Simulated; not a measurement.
# AlH3, PBE: a self-consistent calculation at fixed positions

Program: an electronic-structure code (development build), plane waves with its own PAW datasets. The system is an isolated atom, molecule or cluster in a periodic box.

## Input

Lengths are in Å, energies in eV and positions fractional. Keys for the starting density, mixing and convergence are left out.

```yaml
crystal:
  lattice:
    - [14.264969, 0.0, 0.0]
    - [0.0, 13.901785, 0.0]
    - [0.0, 0.0, 13.38813]
  atoms:
    - { symbol: Al, position: [0.517679712, 0.487497224, 0.505231832] }
    - { symbol: H, position: [0.586045936, 0.424768595, 0.441065472] }
    - { symbol: H, position: [0.413954064, 0.461262938, 0.508262549] }
    - { symbol: H, position: [0.552196461, 0.575231405, 0.558934528] }
kpoints:
  mp_grid: { grid: [1, 1, 1], shift: [0.0, 0.0, 0.0] }
magnetization:
  spin_polarized: false
scf:
  occupations: { method: fixed }
  lower_state_search: "off"
hamiltonian:
  pseudopotentials: { kind: paw }
  xc: pbe
basis:
  ecutwfc: 420
```

## Result

- Free energy: -583.5785 eV per cell, -145.8946 eV per atom (its zero depends on the PAW datasets)
- Valence electrons: 6
- k-points at the start of the run: 1
- Spin: not polarised

Electrons near each atom are the smooth valence density's integral over a sphere (radii in Å: Al 1.40, H 0.66). The spheres may overlap, only waves up to 11 Å⁻¹ are summed, and the values aren't ionic charges.

| Atom | Electrons |
|---|---|
| Al 1 | 2.46 |
| H 2 | 0.69 |
| H 3 | 0.71 |
| H 4 | 0.72 |

Long-wave Fourier components of the smooth valence density, as its integral over the cell times exp(-iG·r), in electrons:

| h k l | d, Å | Re | Im |
|---|---|---|---|
| 1 0 0 | 14.265 | -5.34 | 0.62 |
| 0 1 0 | 13.902 | -5.45 | -0.46 |
| 0 0 1 | 13.388 | -5.59 | 0.13 |
| 1 1 0 | 9.956 | 4.82 | -0.16 |
| 1 -1 0 | 9.956 | 4.89 | -0.86 |
| 1 0 1 | 9.762 | 5.09 | -0.69 |
| 1 0 -1 | 9.762 | 4.85 | -0.38 |
| 0 1 1 | 9.643 | 4.68 | 0.32 |
| 0 1 -1 | 9.643 | 5.50 | 0.57 |
| 1 1 1 | 7.989 | -4.23 | 0.07 |
| 1 1 -1 | 7.989 | -4.74 | 0.11 |
| 1 -1 1 | 7.989 | -5.04 | 1.09 |
| 1 -1 -1 | 7.989 | -4.10 | 0.46 |
| 2 0 0 | 7.133 | 3.64 | -1.06 |

This state isn't known to be the ground state.
